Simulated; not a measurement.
# Cr2Cu4O8, PBE: a self-consistent calculation at fixed positions

Program: an electronic-structure code (development build), plane waves with its own PAW datasets. The cell is a known structure type with other elements put in, at an estimated volume. It was generated, and needn't be a real material.

## Input

Lengths are in Å, energies in eV and positions fractional. Keys for the starting density, mixing and convergence are left out.

```yaml
crystal:
  lattice:
    - [0.0, 4.15986526, 4.15986526]
    - [4.15986526, 0.0, 4.15986526]
    - [4.15986526, 4.15986526, 0.0]
  atoms:
    - { symbol: Cr, position: [0.0, 0.0, 0.0], spin: 3.0 }
    - { symbol: Cr, position: [0.25, 0.25, 0.25], spin: -3.0 }
    - { symbol: Cu, position: [0.625, 0.625, 0.625], spin: 1.0 }
    - { symbol: Cu, position: [0.125, 0.625, 0.625], spin: -1.0 }
    - { symbol: Cu, position: [0.625, 0.625, 0.125], spin: 1.0 }
    - { symbol: Cu, position: [0.625, 0.125, 0.625], spin: -1.0 }
    - { symbol: O, position: [0.375, 0.375, 0.375], spin: 0.0 }
    - { symbol: O, position: [0.375, 0.875, 0.875], spin: 0.0 }
    - { symbol: O, position: [0.375, 0.375, 0.875], spin: 0.0 }
    - { symbol: O, position: [0.875, 0.375, 0.875], spin: 0.0 }
    - { symbol: O, position: [0.875, 0.375, 0.375], spin: 0.0 }
    - { symbol: O, position: [0.875, 0.875, 0.875], spin: 0.0 }
    - { symbol: O, position: [0.375, 0.875, 0.375], spin: 0.0 }
    - { symbol: O, position: [0.875, 0.875, 0.375], spin: 0.0 }
kpoints:
  mp_grid: { grid: [4, 4, 4], shift: [0.0, 0.0, 0.0] }
magnetization:
  spin_polarized: true
scf:
  occupations: { method: fermi_dirac }
hamiltonian:
  pseudopotentials: { kind: paw }
  xc: pbe
basis:
  ecutwfc: 420
```

## Result

- Free energy: -37791.2123 eV per cell, -2699.3723 eV per atom (its zero depends on the PAW datasets)
- Energy extrapolated to zero smearing: -37791.1240 eV per cell
- Valence electrons: 152
- k-points at the start of the run: 18
- Spin: collinear
- Total spin moment of the cell: about 0.0 μB

Electrons near each atom are the smooth valence density's integral over a sphere (radii in Å: Cr 1.40, Cu 1.40, O 0.95). The spheres may overlap, only waves up to 11 Å⁻¹ are summed, and the values aren't ionic charges. The spin moments are the program's own, from other spheres that don't overlap.

| Atom | Electrons | Spin moment, μB |
|---|---|---|
| Cr 1 | 14.76 | -0.87 |
| Cr 2 | 14.76 | -0.87 |
| Cu 3 | 18.83 | 0.34 |
| Cu 4 | 18.83 | 0.34 |
| Cu 5 | 18.83 | 0.34 |
| Cu 6 | 18.83 | 0.34 |
| O 7 | 5.67 | 0.10 |
| O 8 | 5.67 | 0.10 |
| O 9 | 5.67 | 0.10 |
| O 10 | 5.67 | 0.10 |
| O 11 | 5.67 | 0.10 |
| O 12 | 5.67 | 0.10 |
| O 13 | 5.67 | 0.10 |
| O 14 | 5.67 | 0.10 |

Long-wave Fourier components of the smooth valence density, as its integral over the cell times exp(-iG·r), in electrons:

| h k l | d, Å | Re | Im |
|---|---|---|---|
| 0 0 1 | 4.803 | -12.2 | 12.2 |
| 0 1 0 | 4.803 | -12.2 | 12.2 |
| 1 0 0 | 4.803 | -12.2 | 12.2 |
| 1 1 1 | 4.803 | -12.2 | -12.2 |
| 0 1 -1 | 2.942 | 18.1 | 0.00 |
| 1 0 -1 | 2.942 | 18.1 | 0.00 |
| 1 1 2 | 2.942 | 18.1 | 0.00 |
| 1 2 1 | 2.942 | 18.1 | 0.00 |
| 1 -1 0 | 2.942 | 18.1 | 0.00 |
| 2 1 1 | 2.942 | 18.1 | 0.00 |
| 0 1 2 | 2.509 | 26.9 | 26.9 |
| 0 2 1 | 2.509 | 26.9 | 26.9 |
| 1 0 2 | 2.509 | 26.9 | 26.9 |
| 1 1 -1 | 2.509 | 26.9 | -26.9 |

This state isn't known to be the ground state.
